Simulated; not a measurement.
# NiBr2, PBE: a self-consistent calculation at fixed positions

Program: an electronic-structure code (development build), plane waves with its own PAW datasets. The cell is a slab in vacuum. It was generated, and needn't be a real material.

## Input

Lengths are in Å, energies in eV and positions fractional. Keys for the starting density, mixing and convergence are left out.

```yaml
crystal:
  lattice:
    - [3.80297, 0.0, 0.0]
    - [-1.823101, -6.187464, 0.0]
    - [0.0, 0.0, 13.351103]
  atoms:
    - { symbol: Ni, position: [0.75257, 0.022189, 0.106117] }
    - { symbol: Br, position: [0.374524, 0.299345, 0.160037] }
    - { symbol: Br, position: [0.202336, 0.757669, 0.046166] }
kpoints:
  mp_grid: { grid: [5, 3, 1], shift: [0.5, 0.5, 0.0] }
magnetization:
  spin_polarized: false
scf:
  occupations: { method: fermi_dirac }
  lower_state_search: "off"
hamiltonian:
  pseudopotentials: { kind: paw }
  xc: pbe
basis:
  ecutwfc: 420
```

## Result

- Free energy: -11405.8717 eV per cell, -3801.9572 eV per atom (its zero depends on the PAW datasets)
- Energy extrapolated to zero smearing: -11405.7636 eV per cell
- Valence electrons: 32
- k-points at the start of the run: 8
- Spin: not polarised

Electrons near each atom are the smooth valence density's integral over a sphere (radii in Å: Ni 1.38, Br 1.40). The spheres may overlap, only waves up to 11 Å⁻¹ are summed, and the values aren't ionic charges.

| Atom | Electrons |
|---|---|
| Ni 1 | 17.00 |
| Br 2 | 5.93 |
| Br 3 | 5.94 |

Long-wave Fourier components of the smooth valence density, as the integral over the cell of the density times exp(-iG·r), in electrons:

| h k l | d, Å | Re | Im |
|---|---|---|---|
| 0 0 1 | 13.351 | 23.9 | -18.5 |
| 0 0 2 | 6.676 | 6.33 | -24.7 |
| 0 1 0 | 6.188 | 14.9 | -2.05 |
| 0 1 1 | 5.614 | 7.83 | -8.01 |
| 0 1 -1 | 5.614 | 16.3 | 9.31 |
| 0 1 2 | 4.538 | 0.85 | -8.47 |
| 0 1 -2 | 4.538 | 8.03 | 19.2 |
| 0 0 3 | 4.450 | -8.07 | -18.2 |
| 1 0 0 | 3.648 | -1.37 | 8.19 |
| 1 -1 0 | 3.622 | -1.99 | 11.4 |
| 0 1 3 | 3.613 | -4.18 | -6.35 |
| 0 1 -3 | 3.613 | -5.32 | 19.8 |
| 1 0 1 | 3.519 | 5.50 | 8.30 |
| 1 0 -1 | 3.519 | -5.92 | 4.86 |

This state isn't known to be the ground state. Spin polarisation was switched off, and a magnetic state may lie much lower.
